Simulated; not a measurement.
# TeS2La2, a composed functional: a self-consistent calculation at fixed positions

Program: an electronic-structure code (development build), plane waves with its own PAW datasets. The cell is a known structure type with other elements put in, at an estimated volume. It was generated, and needn't be a real material.

## Input

Lengths are in Å, energies in eV and positions fractional. Keys for the starting density, mixing and convergence are left out.

```yaml
crystal:
  lattice:
    - [0.0, 4.489711, 0.0]
    - [4.489711, 0.0, 0.0]
    - [2.244855, 2.244855, -7.130224]
  atoms:
    - { symbol: Te, position: [0.0, 0.0, 0.0] }
    - { symbol: S, position: [0.25, 0.75, 0.5] }
    - { symbol: S, position: [0.75, 0.25, 0.5] }
    - { symbol: La, position: [0.34175, 0.34175, 0.3165] }
    - { symbol: La, position: [0.65825, 0.65825, 0.6835] }
kpoints:
  mp_grid: { grid: [3, 3, 2], shift: [0, 0, 0] }
magnetization:
  spin_polarized: false
scf:
  occupations: { method: cold, width: 0.0558 }
hamiltonian:
  pseudopotentials: { kind: paw }
  xc: { exchange: pbesol, correlation: pbesol, exx: { coeff: 0.381 } }
basis:
  ecutwfc: 420
```

## Result

The hybrid ran on the mesh above. Its free energy and density were then corrected to a 4×4×3 mesh, by adding the change that a PBEsol run showed between the two meshes.

- Free energy: -21145.8682 eV per cell, -4229.1736 eV per atom (its zero depends on the PAW datasets)
- Valence electrons: 50
- k-points at the start of the run: 8
- Spin: not polarised

Electrons near each atom are the smooth valence density's integral over a sphere (radii in Å: Te 1.40, S 1.32, La 1.40). The spheres may overlap, only waves up to 11 Å⁻¹ are summed, and the values aren't ionic charges.

| Atom | Electrons |
|---|---|
| Te 1 | 14.08 |
| S 2 | 5.75 |
| S 3 | 5.75 |
| La 4 | 8.30 |
| La 5 | 8.30 |

Long-wave Fourier components of the smooth valence density, as its integral over the cell times exp(-iG·r), in electrons:

| h k l | d, Å | Re | Im |
|---|---|---|---|
| 0 0 1 | 7.130 | -3.25 | 0.00 |
| 0 1 0 | 4.282 | 5.40 | 0.00 |
| 0 1 1 | 4.282 | 5.40 | 0.00 |
| 1 0 0 | 4.282 | 5.40 | 0.00 |
| 1 0 1 | 4.282 | 5.40 | 0.00 |
| 0 0 2 | 3.565 | 11.0 | 0.00 |
| 0 1 -1 | 3.264 | 19.1 | 0.00 |
| 1 0 -1 | 3.264 | 19.1 | 0.00 |
| 0 1 2 | 3.264 | 19.1 | 0.00 |
| 1 0 2 | 3.264 | 19.1 | 0.00 |
| 1 1 1 | 3.175 | 12.5 | 0.00 |
| 1 -1 0 | 3.175 | 12.5 | 0.00 |
| 1 1 0 | 2.900 | 11.1 | 0.00 |
| 1 1 2 | 2.900 | 11.1 | 0.00 |

This state isn't known to be the ground state.
